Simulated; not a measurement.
# Te2V2Y, r2SCAN: a self-consistent calculation at fixed positions

Program: an electronic-structure code (development build), plane waves with its own PAW datasets. The cell is a known structure type with other elements put in, then strained and with its atoms displaced. It was generated, and needn't be a real material.

## Input

Lengths are in Å, energies in eV and positions fractional. Keys for the starting density, mixing and convergence are left out.

```yaml
crystal:
  lattice:
    - [-0.00506, 4.254725, 0.062231]
    - [4.281717, -0.00506, 0.112754]
    - [2.001995, 2.049587, -4.894125]
  atoms:
    - { symbol: Te, position: [0.391514, 0.374823, 0.241424] }
    - { symbol: Te, position: [0.663057, 0.635916, 0.752008] }
    - { symbol: V, position: [0.777757, 0.258991, 0.485296] }
    - { symbol: V, position: [0.248828, 0.734122, 0.525904] }
    - { symbol: "Y", position: [0.992138, 0.001486, 0.988406] }
kpoints:
  mp_grid: { grid: [5, 5, 4], shift: [0.5, 0.5, 0.5] }
magnetization:
  spin_polarized: false
scf:
  occupations: { method: fermi_dirac }
  lower_state_search: "off"
hamiltonian:
  pseudopotentials: { kind: paw }
  xc: r2scan
basis:
  ecutwfc: 500
```

## Result

- Free energy: -23681.6813 eV per cell, -4736.3363 eV per atom (its zero depends on the PAW datasets)
- Energy extrapolated to zero smearing: -23681.5892 eV per cell
- Valence electrons: 69
- k-points at the start of the run: 50
- Spin: not polarised

Electrons near each atom are the smooth valence density's integral over a sphere (radii in Å: Te 1.40, V 1.40, Y 1.40). The spheres may overlap, only waves up to 11 Å⁻¹ are summed, and the values aren't ionic charges.

| Atom | Electrons |
|---|---|
| Te 1 | 14.74 |
| Te 2 | 14.83 |
| V 3 | 12.71 |
| V 4 | 12.75 |
| Y 5 | 8.97 |

Long-wave Fourier components of the smooth valence density, as its integral over the cell times exp(-iG·r), in electrons:

| h k l | d, Å | Re | Im |
|---|---|---|---|
| 0 0 1 | 4.975 | -12.9 | 1.40 |
| 0 1 0 | 4.008 | -10.3 | 0.43 |
| 1 0 0 | 3.954 | -6.06 | 2.76 |
| 1 0 1 | 3.869 | -9.82 | 3.39 |
| 0 1 1 | 3.855 | -11.2 | 0.67 |
| 1 -1 0 | 3.021 | 7.10 | -0.49 |
| 1 1 1 | 3.010 | 6.73 | -1.18 |
| 0 1 -1 | 2.692 | 19.7 | -0.86 |
| 1 0 -1 | 2.654 | 13.1 | -2.31 |
| 1 1 0 | 2.646 | 17.7 | -0.35 |
| 1 -1 1 | 2.602 | 20.1 | -1.64 |
| 1 0 2 | 2.578 | 11.5 | -0.09 |
| 1 -1 -1 | 2.563 | 18.8 | -1.05 |
| 0 1 2 | 2.555 | 16.9 | 0.53 |

This state isn't known to be the ground state.
